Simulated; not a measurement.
# Zr2Cs4Br12, PBE: a self-consistent calculation at fixed positions

Program: an electronic-structure code (development build), plane waves with its own PAW datasets. The cell is disordered. It was generated, and needn't be a real material.

## Input

Lengths are in Å, energies in eV and positions fractional. Keys for the starting density, mixing and convergence are left out.

```yaml
crystal:
  lattice:
    - [8.849894, -1.847943, 0.230635]
    - [-0.452762, 7.845677, 0.899594]
    - [-0.496977, -0.2671, 9.671112]
  atoms:
    - { symbol: Zr, position: [0.310987, 0.053593, 0.536215] }
    - { symbol: Zr, position: [0.971526, 0.725097, 0.848431] }
    - { symbol: Cs, position: [0.339261, 0.250247, 0.15771] }
    - { symbol: Cs, position: [0.982424, 0.79759, 0.318115] }
    - { symbol: Cs, position: [0.65372, 0.851203, 0.615545] }
    - { symbol: Cs, position: [0.897843, 0.212876, 0.944516] }
    - { symbol: Br, position: [0.42079, 0.786013, 0.922182] }
    - { symbol: Br, position: [0.536545, 0.915716, 0.260102] }
    - { symbol: Br, position: [0.00703, 0.44061, 0.570417] }
    - { symbol: Br, position: [0.547761, 0.20081, 0.763611] }
    - { symbol: Br, position: [0.582449, 0.508335, 0.88885] }
    - { symbol: Br, position: [0.236825, 0.142719, 0.819205] }
    - { symbol: Br, position: [0.733631, 0.451719, 0.160909] }
    - { symbol: Br, position: [0.253538, 0.670984, 0.687055] }
    - { symbol: Br, position: [0.169596, 0.602652, 0.083038] }
    - { symbol: Br, position: [0.691836, 0.776631, 0.059757] }
    - { symbol: Br, position: [0.777767, 0.255958, 0.403743] }
    - { symbol: Br, position: [0.562039, 0.414639, 0.505201] }
kpoints:
  mp_grid: { grid: [2, 3, 2], shift: [0.5, 0.0, 0.0] }
magnetization:
  spin_polarized: false
scf:
  occupations: { method: methfessel_paxton, width: 0.1194 }
  lower_state_search: "off"
hamiltonian:
  pseudopotentials: { kind: paw }
  xc: pbe
basis:
  ecutwfc: 420
```

## Result

- Free energy: -64452.5014 eV per cell, -3580.6945 eV per atom (its zero depends on the PAW datasets)
- Energy extrapolated to zero smearing: -64452.5009 eV per cell
- Valence electrons: 144
- k-points at the start of the run: 6
- Spin: not polarised

Electrons near each atom are the smooth valence density's integral over a sphere (radii in Å: Zr 1.40, Cs 1.40, Br 1.40). The spheres may overlap, only waves up to 11 Å⁻¹ are summed, and the values aren't ionic charges.

| Atom | Electrons |
|---|---|
| Zr 1 | 9.66 |
| Zr 2 | 9.64 |
| Cs 3 | 6.68 |
| Cs 4 | 6.68 |
| Cs 5 | 6.69 |
| Cs 6 | 6.69 |
| Br 7 | 6.05 |
| Br 8 | 5.99 |
| Br 9 | 5.96 |
| Br 10 | 6.05 |
| Br 11 | 6.02 |
| Br 12 | 6.03 |
| Br 13 | 6.04 |
| Br 14 | 5.97 |
| Br 15 | 6.04 |
| Br 16 | 6.03 |
| Br 17 | 5.99 |
| Br 18 | 6.04 |

Long-wave Fourier components of the smooth valence density, as the integral over the cell of the density times exp(-iG·r), in electrons:

| h k l | d, Å | Re | Im |
|---|---|---|---|
| 0 0 1 | 9.649 | 6.66 | 12.7 |
| 1 0 0 | 8.743 | -9.62 | 3.18 |
| 0 1 0 | 7.618 | -1.42 | 5.69 |
| 1 -1 0 | 6.644 | -8.15 | -18.0 |
| 1 0 1 | 6.491 | 12.6 | 2.25 |
| 1 0 -1 | 6.466 | -5.21 | 2.95 |
| 0 1 1 | 6.250 | -12.0 | 11.0 |
| 0 1 -1 | 5.741 | -5.69 | 8.68 |
| 1 -1 -1 | 5.669 | 6.66 | 8.54 |
| 1 -1 1 | 5.295 | 8.81 | 6.05 |
| 1 1 0 | 5.131 | -9.38 | -1.03 |
| 0 0 2 | 4.824 | 4.84 | 0.54 |
| 1 1 1 | 4.650 | 3.01 | 2.49 |
| 1 1 -1 | 4.420 | 2.22 | 0.20 |

This state isn't known to be the ground state.
